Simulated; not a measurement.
# Ir4Na4O8, r2SCAN: a self-consistent calculation at fixed positions

Program: an electronic-structure code (development build), plane waves with its own PAW datasets. The cell is a known structure type with other elements put in, at an estimated volume. It was generated, and needn't be a real material.

## Input

Lengths are in Å, energies in eV and positions fractional. Keys for the starting density, mixing and convergence are left out.

```yaml
crystal:
  lattice:
    - [5.703889, 0.0, 0.0]
    - [0.0, 7.17612, 0.0]
    - [0.0, 0.0, 5.407231]
  atoms:
    - { symbol: Ir, position: [0.062, 0.13, 0.0] }
    - { symbol: Ir, position: [0.938, 0.87, 0.5] }
    - { symbol: Ir, position: [0.438, 0.63, 0.5] }
    - { symbol: Ir, position: [0.562, 0.37, 0.0] }
    - { symbol: Na, position: [0.416, 0.151, 0.489] }
    - { symbol: Na, position: [0.584, 0.849, 0.989] }
    - { symbol: Na, position: [0.084, 0.651, 0.989] }
    - { symbol: Na, position: [0.916, 0.349, 0.489] }
    - { symbol: O, position: [0.043, 0.084, 0.339] }
    - { symbol: O, position: [0.957, 0.916, 0.839] }
    - { symbol: O, position: [0.457, 0.584, 0.839] }
    - { symbol: O, position: [0.543, 0.416, 0.339] }
    - { symbol: O, position: [0.38, 0.153, 0.927] }
    - { symbol: O, position: [0.62, 0.847, 0.427] }
    - { symbol: O, position: [0.12, 0.653, 0.427] }
    - { symbol: O, position: [0.88, 0.347, 0.927] }
kpoints:
  mp_grid: { grid: [3, 3, 4], shift: [0.5, 0.0, 0.0] }
magnetization:
  spin_polarized: false
scf:
  occupations: { method: fermi_dirac }
  lower_state_search: "off"
hamiltonian:
  pseudopotentials: { kind: paw }
  xc: r2scan
basis:
  ecutwfc: 500
```

## Result

- Free energy: -58283.3177 eV per cell, -3642.7074 eV per atom (its zero depends on the PAW datasets)
- Energy extrapolated to zero smearing: -58283.1815 eV per cell
- Valence electrons: 152
- k-points at the start of the run: 12
- Spin: not polarised

Electrons near each atom are the smooth valence density's integral over a sphere (radii in Å: Ir 1.40, Na 1.40, O 0.95). The spheres may overlap, only waves up to 11 Å⁻¹ are summed, and the values aren't ionic charges.

| Atom | Electrons |
|---|---|
| Ir 1 | 16.89 |
| Ir 2 | 16.89 |
| Ir 3 | 16.89 |
| Ir 4 | 16.89 |
| Na 5 | 8.42 |
| Na 6 | 8.42 |
| Na 7 | 8.42 |
| Na 8 | 8.42 |
| O 9 | 5.87 |
| O 10 | 5.87 |
| O 11 | 5.87 |
| O 12 | 5.87 |
| O 13 | 5.80 |
| O 14 | 5.80 |
| O 15 | 5.80 |
| O 16 | 5.80 |

Long-wave Fourier components of the smooth valence density, as its integral over the cell times exp(-iG·r), in electrons:

| h k l | d, Å | Re | Im |
|---|---|---|---|
| 1 1 0 | 4.465 | 26.4 | 0.00 |
| 1 -1 0 | 4.465 | 26.4 | 0.00 |
| 0 1 1 | 4.319 | -3.09 | -22.7 |
| 0 1 -1 | 4.319 | 3.09 | -22.7 |
| 0 2 0 | 3.588 | -9.09 | 0.00 |
| 1 1 1 | 3.443 | -0.99 | -7.64 |
| 1 1 -1 | 3.443 | 0.99 | -7.64 |
| 1 -1 1 | 3.443 | -0.99 | -7.64 |
| 1 -1 -1 | 3.443 | 0.99 | -7.64 |
| 1 2 0 | 3.037 | -43.8 | 0.00 |
| 1 -2 0 | 3.037 | 43.8 | 0.00 |
| 2 0 0 | 2.852 | 55.6 | 0.00 |
| 0 0 2 | 2.704 | 63.5 | 31.9 |
| 2 1 0 | 2.650 | 9.22 | 0.00 |

This state isn't known to be the ground state.
